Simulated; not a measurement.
# O2TmK, r2SCAN: a self-consistent calculation at fixed positions

Program: an electronic-structure code (development build), plane waves with its own PAW datasets. The cell is a known structure type with other elements put in, at an estimated volume. It was generated, and needn't be a real material.

## Input

Lengths are in Å, energies in eV and positions fractional. Keys for the starting density, mixing and convergence are left out.

```yaml
crystal:
  lattice:
    - [1.68599, 2.920212, 0.0]
    - [-1.68599, 2.920212, 0.0]
    - [0.0, -1.946808, 6.338801]
  atoms:
    - { symbol: O, position: [0.223, 0.223, 0.669] }
    - { symbol: O, position: [0.777, 0.777, 0.331] }
    - { symbol: Tm, position: [0.5, 0.5, 0.5] }
    - { symbol: K, position: [0.0, 0.0, 0.0] }
kpoints:
  mp_grid: { grid: [6, 6, 3], shift: [0.0, 0.0, 0.0] }
magnetization:
  spin_polarized: false
scf:
  occupations: { method: fermi_dirac }
  lower_state_search: standard
hamiltonian:
  pseudopotentials: { kind: paw }
  xc: r2scan
basis:
  ecutwfc: 500
```

## Result

- Free energy: -15607.0872 eV per cell, -3901.7718 eV per atom (its zero depends on the PAW datasets)
- Energy extrapolated to zero smearing: -15606.9464 eV per cell
- Valence electrons: 44
- k-points at the start of the run: 34
- Spin: not polarised

Electrons near each atom are the smooth valence density's integral over a sphere (radii in Å: O 0.95, Tm 1.40, K 1.40). The spheres may overlap, only waves up to 11 Å⁻¹ are summed, and the values aren't ionic charges.

| Atom | Electrons |
|---|---|
| O 1 | 5.72 |
| O 2 | 5.72 |
| Tm 3 | 21.13 |
| K 4 | 7.93 |

Long-wave Fourier components of the smooth valence density, as its integral over the cell times exp(-iG·r), in electrons:

| h k l | d, Å | Re | Im |
|---|---|---|---|
| 0 0 1 | 6.339 | -18.7 | 0.00 |
| 0 0 2 | 3.169 | 16.4 | 0.00 |
| 0 1 0 | 2.886 | -8.93 | 0.00 |
| 1 0 0 | 2.886 | -8.93 | 0.00 |
| 1 1 -1 | 2.886 | -8.93 | 0.00 |
| 0 1 -1 | 2.792 | 11.5 | 0.00 |
| 1 0 -1 | 2.792 | 11.5 | 0.00 |
| 1 1 0 | 2.792 | 11.5 | 0.00 |
| 0 1 1 | 2.488 | 24.3 | 0.00 |
| 1 0 1 | 2.488 | 24.3 | 0.00 |
| 1 1 -2 | 2.488 | 24.3 | 0.00 |
| 0 1 -2 | 2.316 | -3.97 | 0.00 |
| 1 0 -2 | 2.316 | -3.97 | 0.00 |
| 1 1 1 | 2.316 | -3.97 | 0.00 |

This state isn't known to be the ground state.
